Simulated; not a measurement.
# PbPtYb3, r2SCAN with spin-orbit coupling: a self-consistent calculation at fixed positions

Program: an electronic-structure code (development build), plane waves with its own PAW datasets. The cell is a known structure type with other elements put in, at an estimated volume. It was generated, and needn't be a real material.

## Input

Lengths are in Å, energies in eV and positions fractional. Keys for the starting density, mixing and convergence are left out.

```yaml
crystal:
  lattice:
    - [5.061487, 0.0, 0.0]
    - [0.0, 5.061487, 0.0]
    - [0.0, 0.0, 5.061487]
  atoms:
    - { symbol: Pb, position: [0.0, 0.0, 0.0] }
    - { symbol: Pt, position: [0.5, 0.5, 0.5] }
    - { symbol: Yb, position: [0.0, 0.5, 0.5] }
    - { symbol: Yb, position: [0.5, 0.0, 0.5] }
    - { symbol: Yb, position: [0.5, 0.5, 0.0] }
kpoints:
  mp_grid: { grid: [4, 4, 4], shift: [0.5, 0.5, 0.5] }
magnetization:
  noncollinear: true
  spin_orbit: true
scf:
  occupations: { method: fermi_dirac, width: 0.022 }
hamiltonian:
  pseudopotentials: { kind: paw_fr }
  xc: r2scan
basis:
  ecutwfc: 500
```

## Result

- Free energy: -65747.6717 eV per cell, -13149.5343 eV per atom (its zero depends on the PAW datasets)
- Energy extrapolated to zero smearing: -65747.6615 eV per cell
- Valence electrons: 104
- k-points at the start of the run: 4
- Spin: spinor wavefunctions, with every site's spin moment under 0.01 μB

Electrons near each atom are the smooth valence density's integral over a sphere (radii in Å: Pb 1.40, Pt 1.40, Yb 1.40). The spheres may overlap, only waves up to 11 Å⁻¹ are summed, and the values aren't ionic charges.

| Atom | Electrons |
|---|---|
| Pb 1 | 12.11 |
| Pt 2 | 17.67 |
| Yb 3 | 22.25 |
| Yb 4 | 22.25 |
| Yb 5 | 22.25 |

Long-wave Fourier components of the smooth valence density, as its integral over the cell times exp(-iG·r), in electrons:

| h k l | d, Å | Re | Im |
|---|---|---|---|
| 0 0 1 | 5.061 | -24.4 | 0.00 |
| 0 1 0 | 5.061 | -24.4 | 0.00 |
| 1 0 0 | 5.061 | -24.4 | 0.00 |
| 0 1 1 | 3.579 | 3.55 | 0.00 |
| 0 1 -1 | 3.579 | 3.55 | 0.00 |
| 1 0 1 | 3.579 | 3.55 | 0.00 |
| 1 0 -1 | 3.579 | 3.55 | 0.00 |
| 1 1 0 | 3.579 | 3.55 | 0.00 |
| 1 -1 0 | 3.579 | 3.55 | 0.00 |
| 1 1 1 | 2.922 | 45.1 | 0.00 |
| 1 1 -1 | 2.922 | 45.1 | 0.00 |
| 1 -1 1 | 2.922 | 45.1 | 0.00 |
| 1 -1 -1 | 2.922 | 45.1 | 0.00 |
| 0 0 2 | 2.531 | 59.2 | 0.00 |

This state isn't known to be the ground state.
